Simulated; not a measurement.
# La2NiO4, r2SCAN +U: a self-consistent calculation at fixed positions

Program: an electronic-structure code (development build), plane waves with its own PAW datasets. The cell matches entry 2002192 of the Crystallography Open Database, at 0.981 times its volume per atom.

## Input

Lengths are in Å, energies in eV and positions fractional. Keys for the starting density, mixing and convergence are left out.

```yaml
crystal:
  lattice:
    - [-1.92199629, 1.92199629, 6.28213106]
    - [1.92199629, -1.92199629, 6.28213106]
    - [1.92199629, 1.92199629, -6.28213106]
  atoms:
    - { symbol: La, position: [0.3614, 0.3614, 0.0] }
    - { symbol: La, position: [0.6386, 0.6386, 0.0] }
    - { symbol: Ni, position: [0.0, 0.0, 0.0] }
    - { symbol: O, position: [0.5, 0.0, 0.5] }
    - { symbol: O, position: [0.0, 0.5, 0.5] }
    - { symbol: O, position: [0.177, 0.177, 0.0] }
    - { symbol: O, position: [0.823, 0.823, 0.0] }
kpoints:
  mp_grid: { grid: [5, 5, 7], shift: [0.5, 0.5, 0.0] }
magnetization:
  spin_polarized: true
scf:
  occupations: { method: fermi_dirac }
hamiltonian:
  pseudopotentials: { kind: paw }
  xc: r2scan
  hubbard:
    projectors: all-electron-ortho-atomic
    sites: [{ species: Ni, l: d, u_eff: 5.17 }]
basis:
  ecutwfc: 500
```

## Result

- Free energy: -20658.1929 eV per cell, -2951.1704 eV per atom (its zero depends on the PAW datasets)
- Energy extrapolated to zero smearing: -20658.1910 eV per cell
- Valence electrons: 64
- k-points at the start of the run: 54
- Spin: collinear
- Total spin moment of the cell: about 2.0 μB

Electrons near each atom are the smooth valence density's integral over a sphere (radii in Å: La 1.40, Ni 1.38, O 0.95). The spheres may overlap, only waves up to 11 Å⁻¹ are summed, and the values aren't ionic charges. The spin moments are the program's own, from other spheres that don't overlap.

| Atom | Electrons | Spin moment, μB |
|---|---|---|
| La 1 | 8.22 | 0.00 |
| La 2 | 8.22 | 0.00 |
| Ni 3 | 18.24 | 1.70 |
| O 4 | 5.81 | 0.07 |
| O 5 | 5.81 | 0.07 |
| O 6 | 5.68 | 0.04 |
| O 7 | 5.68 | 0.04 |

Eigenvalues of the Hubbard occupation matrices (spin up; spin down):

- Ni 3 3d: 0.99 0.99 0.99 0.99 0.99; 0.10 0.16 0.99 0.99 0.99

Long-wave Fourier components of the smooth valence density, as its integral over the cell times exp(-iG·r), in electrons:

| h k l | d, Å | Re | Im |
|---|---|---|---|
| 1 1 -1 | 6.282 | 18.3 | 0.00 |
| 0 1 0 | 3.676 | 12.1 | 0.00 |
| 0 1 -1 | 3.676 | 12.1 | 0.00 |
| 1 0 0 | 3.676 | 12.1 | 0.00 |
| 1 0 -1 | 3.676 | 12.1 | 0.00 |
| 2 2 -2 | 3.141 | 12.6 | 0.00 |
| 2 1 -2 | 2.832 | 10.7 | 0.00 |
| 1 2 -2 | 2.832 | 10.7 | 0.00 |
| 1 2 -1 | 2.832 | 10.7 | 0.00 |
| 2 1 -1 | 2.832 | 10.7 | 0.00 |
| 0 0 1 | 2.718 | 19.6 | 0.00 |
| 1 -1 0 | 2.718 | 19.6 | 0.00 |
| 2 0 -1 | 2.495 | -1.55 | 0.00 |
| 0 2 -1 | 2.495 | -1.55 | 0.00 |

This state isn't known to be the ground state.
